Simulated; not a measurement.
# CdHgO2, r2SCAN: a self-consistent calculation at fixed positions

Program: an electronic-structure code (development build), plane waves with its own PAW datasets. The cell is strained, with displaced atoms. It was generated, and needn't be a real material.

## Input

Lengths are in Å, energies in eV and positions fractional. Keys for the starting density, mixing and convergence are left out.

```yaml
crystal:
  lattice:
    - [3.032132, 1.764183, -0.000107]
    - [3.032068, -1.764073, -7.6e-05]
    - [0.132248, 5.5e-05, -6.004132]
  atoms:
    - { symbol: Cd, position: [0.009949, 0.99876, 0.013865] }
    - { symbol: Hg, position: [0.424031, 0.499621, 0.499329] }
    - { symbol: O, position: [0.380831, 0.326981, 0.202445] }
    - { symbol: O, position: [0.666026, 0.650414, 0.800135] }
kpoints:
  mp_grid: { grid: [6, 6, 3], shift: [0.0, 0.0, 0.5] }
magnetization:
  spin_polarized: false
scf:
  occupations: { method: fermi_dirac }
  lower_state_search: "off"
hamiltonian:
  pseudopotentials: { kind: paw }
  xc: r2scan
basis:
  ecutwfc: 500
```

## Result

- Free energy: -23230.9404 eV per cell, -5807.7351 eV per atom (its zero depends on the PAW datasets)
- Energy extrapolated to zero smearing: -23230.9401 eV per cell
- Valence electrons: 52
- k-points at the start of the run: 56
- Spin: not polarised

Electrons near each atom are the smooth valence density's integral over a sphere (radii in Å: Cd 1.40, Hg 1.40, O 0.95). The spheres may overlap, only waves up to 11 Å⁻¹ are summed, and the values aren't ionic charges.

| Atom | Electrons |
|---|---|
| Cd 1 | 18.61 |
| Hg 2 | 18.70 |
| O 3 | 5.68 |
| O 4 | 5.54 |

Long-wave Fourier components of the smooth valence density, as its integral over the cell times exp(-iG·r), in electrons:

| h k l | d, Å | Re | Im |
|---|---|---|---|
| 0 0 1 | 6.004 | 3.69 | -1.61 |
| 1 0 0 | 3.050 | -3.24 | -5.81 |
| 0 1 0 | 3.049 | -3.77 | -0.26 |
| 1 1 0 | 3.031 | 21.6 | 5.26 |
| 0 0 2 | 3.002 | 18.3 | -2.13 |
| 1 0 1 | 2.731 | 14.9 | 4.64 |
| 0 1 1 | 2.731 | 15.9 | -1.44 |
| 1 1 1 | 2.730 | 9.00 | -7.71 |
| 1 0 -1 | 2.707 | 27.2 | 4.82 |
| 0 1 -1 | 2.707 | 29.2 | 1.57 |
| 1 1 -1 | 2.682 | -5.74 | -4.18 |
| 1 1 2 | 2.157 | 23.3 | 1.33 |
| 1 0 2 | 2.151 | 2.51 | -6.56 |
| 0 1 2 | 2.151 | 0.81 | -1.75 |

This state isn't known to be the ground state.
